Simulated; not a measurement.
# Ag2ErIn, r2SCAN: a self-consistent calculation at fixed positions

Program: an electronic-structure code (development build), plane waves with its own PAW datasets. The cell is a slab in vacuum. It was generated, and needn't be a real material.

## Input

Lengths are in Å, energies in eV and positions fractional. Keys for the starting density, mixing and convergence are left out.

```yaml
crystal:
  lattice:
    - [4.846101, 0.0, 0.0]
    - [-2.37733, 4.080649, 0.0]
    - [0.0, 0.0, 13.75195]
  atoms:
    - { symbol: Ag, position: [0.442728, 0.49394, 0.252637] }
    - { symbol: Ag, position: [0.193563, 0.852757, 0.123409] }
    - { symbol: Er, position: [0.875117, 0.15985, 0.187244], spin: 3.0 }
    - { symbol: In, position: [0.38951, 0.534733, 0.04105] }
kpoints:
  mp_grid: { grid: [4, 5, 1], shift: [0.5, 0.5, 0.0] }
magnetization:
  spin_polarized: true
scf:
  occupations: { method: fermi_dirac }
hamiltonian:
  pseudopotentials: { kind: paw }
  xc: r2scan
basis:
  ecutwfc: 500
```

## Result

- Free energy: -32916.4802 eV per cell, -8229.1200 eV per atom (its zero depends on the PAW datasets)
- Energy extrapolated to zero smearing: -32916.3933 eV per cell
- Valence electrons: 73
- k-points at the start of the run: 10
- Spin: collinear
- Total spin moment of the cell: about 3.1 μB

Electrons near each atom are the smooth valence density's integral over a sphere (radii in Å: Ag 1.40, Er 1.40, In 1.40). The spheres may overlap, only waves up to 11 Å⁻¹ are summed, and the values aren't ionic charges. The spin moments are the program's own, from other spheres that don't overlap.

| Atom | Electrons | Spin moment, μB |
|---|---|---|
| Ag 1 | 18.15 | 0.01 |
| Ag 2 | 18.27 | 0.01 |
| Er 3 | 19.95 | 2.79 |
| In 4 | 11.50 | 0.01 |

Long-wave Fourier components of the smooth valence density, as its integral over the cell times exp(-iG·r), in electrons:

| h k l | d, Å | Re | Im |
|---|---|---|---|
| 0 0 1 | 13.752 | 33.4 | -54.6 |
| 0 0 2 | 6.876 | -21.0 | -36.7 |
| 0 0 3 | 4.584 | -19.4 | 3.94 |
| 1 0 0 | 4.187 | -4.13 | -13.8 |
| 1 -1 0 | 4.146 | 8.26 | 16.1 |
| 0 1 0 | 4.081 | -6.01 | -0.73 |
| 1 0 1 | 4.006 | -4.11 | -9.83 |
| 1 0 -1 | 4.006 | 7.45 | -12.3 |
| 1 -1 1 | 3.970 | 11.0 | -2.21 |
| 1 -1 -1 | 3.970 | -14.7 | 10.9 |
| 0 1 1 | 3.912 | -3.23 | 7.56 |
| 0 1 -1 | 3.912 | 6.08 | 2.29 |
| 1 0 2 | 3.576 | -8.15 | -17.9 |
| 1 0 -2 | 3.576 | 7.54 | 2.12 |

This state isn't known to be the ground state. An open f shell has many self-consistent states, and a run often ends in a higher one.
